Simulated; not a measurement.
# Cu4Tm3Ge4, PBE: a self-consistent calculation at fixed positions

Program: an electronic-structure code (development build), plane waves with its own PAW datasets. The cell matches entry 1533160 of the Crystallography Open Database, at 1.012 times its volume per atom.

## Input

Lengths are in Å, energies in eV and positions fractional. Keys for the starting density, mixing and convergence are left out.

```yaml
crystal:
  lattice:
    - [0.0, 0.0, 4.153535]
    - [0.0, -6.626198, 0.0]
    - [6.898143, 3.313099, -2.076768]
  atoms:
    - { symbol: Cu, position: [0.33, 0.1389, 0.66] }
    - { symbol: Cu, position: [0.67, 0.8611, 0.34] }
    - { symbol: Cu, position: [0.33, 0.5211, 0.66] }
    - { symbol: Cu, position: [0.67, 0.4789, 0.34] }
    - { symbol: Tm, position: [0.1294, 0.1294, 0.2588] }
    - { symbol: Tm, position: [0.8706, 0.8706, 0.7412] }
    - { symbol: Ge, position: [0.5, 0.8088, 0.0] }
    - { symbol: Ge, position: [0.5, 0.1912, 0.0] }
    - { symbol: Ge, position: [0.2156, 0.7156, 0.4312] }
    - { symbol: Ge, position: [0.7844, 0.2844, 0.5688] }
    - { symbol: Tm, position: [0.0, 0.5, 0.0] }
kpoints:
  mp_grid: { grid: [5, 3, 3], shift: [0.5, 0.0, 0.5] }
magnetization:
  spin_polarized: false
scf:
  occupations: { method: fermi_dirac }
  lower_state_search: "off"
hamiltonian:
  pseudopotentials: { kind: paw }
  xc: pbe
basis:
  ecutwfc: 420
```

## Result

- Free energy: -82420.4961 eV per cell, -7492.7724 eV per atom (its zero depends on the PAW datasets)
- Energy extrapolated to zero smearing: -82419.8920 eV per cell
- Valence electrons: 201
- k-points at the start of the run: 16
- Spin: not polarised

Electrons near each atom are the smooth valence density's integral over a sphere (radii in Å: Cu 1.40, Tm 1.40, Ge 1.40). The spheres may overlap, only waves up to 11 Å⁻¹ are summed, and the values aren't ionic charges.

| Atom | Electrons |
|---|---|
| Cu 1 | 18.75 |
| Cu 2 | 18.75 |
| Cu 3 | 18.75 |
| Cu 4 | 18.75 |
| Tm 5 | 20.94 |
| Tm 6 | 20.94 |
| Ge 7 | 13.23 |
| Ge 8 | 13.23 |
| Ge 9 | 13.25 |
| Ge 10 | 13.25 |
| Tm 11 | 20.90 |

Long-wave Fourier components of the smooth valence density, as its integral over the cell times exp(-iG·r), in electrons:

| h k l | d, Å | Re | Im |
|---|---|---|---|
| 0 0 1 | 6.898 | -17.4 | 0.00 |
| 0 1 0 | 5.973 | -0.90 | 0.00 |
| 0 1 -1 | 5.973 | -0.90 | 0.00 |
| 1 0 0 | 3.977 | -5.71 | 0.00 |
| 1 0 -1 | 3.977 | -5.71 | 0.00 |
| 0 1 1 | 3.778 | -0.71 | 0.00 |
| 0 1 -2 | 3.778 | -0.71 | 0.00 |
| 1 1 -1 | 3.519 | 10.9 | 0.00 |
| 1 -1 0 | 3.519 | 10.9 | 0.00 |
| 0 0 2 | 3.449 | -8.61 | 0.00 |
| 0 2 -1 | 3.313 | 10.3 | 0.00 |
| 1 1 0 | 3.135 | -18.6 | 0.00 |
| 1 1 -2 | 3.135 | -18.6 | 0.00 |
| 1 -1 1 | 3.135 | -18.6 | 0.00 |

This state isn't known to be the ground state.
